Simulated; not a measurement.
# Hg, PBE: a self-consistent calculation at fixed positions

Program: an electronic-structure code (development build), plane waves with its own PAW datasets. The system is an isolated atom, molecule or cluster in a periodic box.

## Input

Lengths are in Å, energies in eV and positions fractional. Keys for the starting density, mixing and convergence are left out.

```yaml
crystal:
  lattice:
    - [5.782037, 0.0, 0.0]
    - [0.0, 9.159235, 0.0]
    - [0.0, 0.0, 8.760069]
  atoms:
    - { symbol: Hg, position: [0.276765, 0.378493, 0.54284] }
kpoints:
  mp_grid: { grid: [1, 1, 1], shift: [0.0, 0.0, 0.0] }
magnetization:
  spin_polarized: false
scf:
  occupations: { method: fermi_dirac }
  lower_state_search: "off"
hamiltonian:
  pseudopotentials: { kind: paw }
  xc: pbe
basis:
  ecutwfc: 420
```

## Result

- Free energy: -13813.3963 eV per cell, -13813.3963 eV per atom (its zero depends on the PAW datasets)
- Energy extrapolated to zero smearing: -13813.3963 eV per cell
- Valence electrons: 20
- k-points at the start of the run: 1
- Spin: not polarised

Electrons near each atom are the smooth valence density's integral over a sphere (radii in Å: Hg 1.40). The spheres may overlap, only waves up to 11 Å⁻¹ are summed, and the values aren't ionic charges.

| Atom | Electrons |
|---|---|
| Hg 1 | 18.46 |

Long-wave Fourier components of the smooth valence density, as its integral over the cell times exp(-iG·r), in electrons:

| h k l | d, Å | Re | Im |
|---|---|---|---|
| 0 1 0 | 9.159 | -13.7 | -13.1 |
| 0 0 1 | 8.760 | -18.1 | 5.00 |
| 0 1 1 | 6.331 | 15.7 | 8.45 |
| 0 1 -1 | 6.331 | 9.13 | 15.3 |
| 1 0 0 | 5.782 | -2.91 | -17.1 |
| 1 1 0 | 4.889 | -9.26 | 13.7 |
| 1 -1 0 | 4.889 | 13.3 | 9.85 |
| 1 0 1 | 4.826 | 6.96 | 14.9 |
| 1 0 -1 | 4.826 | -1.66 | 16.3 |
| 0 2 0 | 4.580 | 0.71 | 16.1 |
| 0 0 2 | 4.380 | 13.6 | -8.12 |
| 1 1 1 | 4.269 | 5.01 | -14.8 |
| 1 1 -1 | 4.269 | 11.9 | -10.1 |
| 1 -1 1 | 4.269 | -14.6 | -5.65 |

This state isn't known to be the ground state.
